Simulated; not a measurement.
# IrO6K2Sr, PBE: a self-consistent calculation at fixed positions

Program: an electronic-structure code (development build), plane waves with its own PAW datasets. The cell is a known structure type with other elements put in, at an estimated volume. It was generated, and needn't be a real material.

## Input

Lengths are in Å, energies in eV and positions fractional. Keys for the starting density, mixing and convergence are left out.

```yaml
crystal:
  lattice:
    - [5.998321, 0.0, 0.0]
    - [2.955535, 5.219645, 0.0]
    - [2.955535, 1.722927, 4.927086]
  atoms:
    - { symbol: Ir, position: [0.5, 0.5, 0.5] }
    - { symbol: O, position: [0.7222, 0.7222, 0.2747] }
    - { symbol: O, position: [0.2747, 0.7222, 0.7222] }
    - { symbol: O, position: [0.7222, 0.2747, 0.7222] }
    - { symbol: O, position: [0.2778, 0.2778, 0.7253] }
    - { symbol: O, position: [0.2778, 0.7253, 0.2778] }
    - { symbol: O, position: [0.7253, 0.2778, 0.2778] }
    - { symbol: K, position: [0.2505, 0.2505, 0.2505] }
    - { symbol: K, position: [0.7495, 0.7495, 0.7495] }
    - { symbol: Sr, position: [0.0, 0.0, 0.0] }
kpoints:
  mp_grid: { grid: [4, 4, 4], shift: [0.5, 0.5, 0.5] }
magnetization:
  spin_polarized: false
scf:
  occupations: { method: gaussian, width: 0.0429 }
  lower_state_search: "off"
hamiltonian:
  pseudopotentials: { kind: paw }
  xc: pbe
basis:
  ecutwfc: 420
```

## Result

- Free energy: -21958.8071 eV per cell, -2195.8807 eV per atom (its zero depends on the PAW datasets)
- Energy extrapolated to zero smearing: -21958.8028 eV per cell
- Valence electrons: 81
- k-points at the start of the run: 10
- Spin: not polarised

Electrons near each atom are the smooth valence density's integral over a sphere (radii in Å: Ir 1.40, O 0.95, K 1.40, Sr 1.40). The spheres may overlap, only waves up to 11 Å⁻¹ are summed, and the values aren't ionic charges.

| Atom | Electrons |
|---|---|
| Ir 1 | 17.09 |
| O 2 | 5.65 |
| O 3 | 5.65 |
| O 4 | 5.65 |
| O 5 | 5.65 |
| O 6 | 5.65 |
| O 7 | 5.65 |
| K 8 | 7.83 |
| K 9 | 7.83 |
| Sr 10 | 8.27 |

Long-wave Fourier components of the smooth valence density, as its integral over the cell times exp(-iG·r), in electrons:

| h k l | d, Å | Re | Im |
|---|---|---|---|
| 0 1 0 | 4.927 | -11.6 | 0.00 |
| 1 0 0 | 4.927 | -11.6 | 0.00 |
| 0 0 1 | 4.927 | -11.6 | 0.00 |
| 1 1 1 | 4.880 | -12.3 | 0.00 |
| 0 1 1 | 4.257 | 17.1 | 0.00 |
| 1 1 0 | 4.257 | 17.1 | 0.00 |
| 1 0 1 | 4.257 | 17.1 | 0.00 |
| 0 1 -1 | 3.021 | 16.4 | 0.00 |
| 1 0 -1 | 3.021 | 16.4 | 0.00 |
| 1 -1 0 | 3.021 | 16.4 | 0.00 |
| 1 2 1 | 2.999 | 16.5 | 0.00 |
| 2 1 1 | 2.999 | 16.5 | 0.00 |
| 1 1 2 | 2.999 | 16.5 | 0.00 |
| 1 1 -1 | 2.575 | -2.91 | 0.00 |

This state isn't known to be the ground state.
